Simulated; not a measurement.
# CrF6Mg, r2SCAN: a self-consistent calculation at fixed positions

Program: an electronic-structure code (development build), plane waves with its own PAW datasets. The cell is strained, with displaced atoms. It was generated, and needn't be a real material.

## Input

Lengths are in Å, energies in eV and positions fractional. Keys for the starting density, mixing and convergence are left out.

```yaml
crystal:
  lattice:
    - [5.115576, 0.021642, 0.009072]
    - [-2.539045, 4.471728, -0.013592]
    - [-0.004689, -2.997362, 4.411321]
  atoms:
    - { symbol: Cr, position: [0.99988, 0.992677, 0.996706] }
    - { symbol: F, position: [0.236015, 0.950356, 0.756601] }
    - { symbol: F, position: [0.839694, 0.996706, 0.751412] }
    - { symbol: F, position: [0.649556, 0.526004, 0.742134] }
    - { symbol: F, position: [0.834756, 0.13204, 0.280897] }
    - { symbol: F, position: [0.165308, 0.910657, 0.247424] }
    - { symbol: F, position: [0.342322, 0.495963, 0.250075] }
    - { symbol: Mg, position: [0.480175, 0.943473, 0.457567] }
kpoints:
  mp_grid: { grid: [4, 5, 4], shift: [0.5, 0.5, 0.5] }
magnetization:
  spin_polarized: false
scf:
  occupations: { method: fermi_dirac }
  lower_state_search: "off"
hamiltonian:
  pseudopotentials: { kind: paw }
  xc: r2scan
basis:
  ecutwfc: 500
```

## Result

- Free energy: -10171.8515 eV per cell, -1271.4814 eV per atom (its zero depends on the PAW datasets)
- Energy extrapolated to zero smearing: -10171.6856 eV per cell
- Valence electrons: 66
- k-points at the start of the run: 40
- Spin: not polarised

Electrons near each atom are the smooth valence density's integral over a sphere (radii in Å: Cr 1.40, F 0.96, Mg 1.40). The spheres may overlap, only waves up to 11 Å⁻¹ are summed, and the values aren't ionic charges.

| Atom | Electrons |
|---|---|
| Cr 1 | 16.37 |
| F 2 | 6.80 |
| F 3 | 6.93 |
| F 4 | 6.75 |
| F 5 | 6.79 |
| F 6 | 6.79 |
| F 7 | 6.83 |
| Mg 8 | 10.22 |

Long-wave Fourier components of the smooth valence density, as its integral over the cell times exp(-iG·r), in electrons:

| h k l | d, Å | Re | Im |
|---|---|---|---|
| 0 0 1 | 4.405 | 2.11 | -1.90 |
| 0 1 -1 | 4.250 | 7.19 | -2.26 |
| 1 0 0 | 4.226 | 5.96 | -2.26 |
| 1 -1 0 | 4.191 | 11.1 | 0.83 |
| 0 1 0 | 3.703 | 26.0 | 4.74 |
| 1 0 -1 | 3.694 | 26.4 | -0.19 |
| 1 -1 1 | 3.687 | 27.5 | 3.58 |
| 0 1 -2 | 2.665 | 6.26 | -4.99 |
| 1 0 1 | 2.656 | 6.61 | -0.62 |
| 1 -1 -1 | 2.641 | 6.08 | -8.79 |
| 1 1 -1 | 2.590 | 5.98 | 6.67 |
| 1 -2 1 | 2.571 | 6.57 | 2.97 |
| 2 -1 0 | 2.558 | 1.14 | 3.24 |
| 1 -1 2 | 2.275 | -6.23 | -2.15 |

This state isn't known to be the ground state.
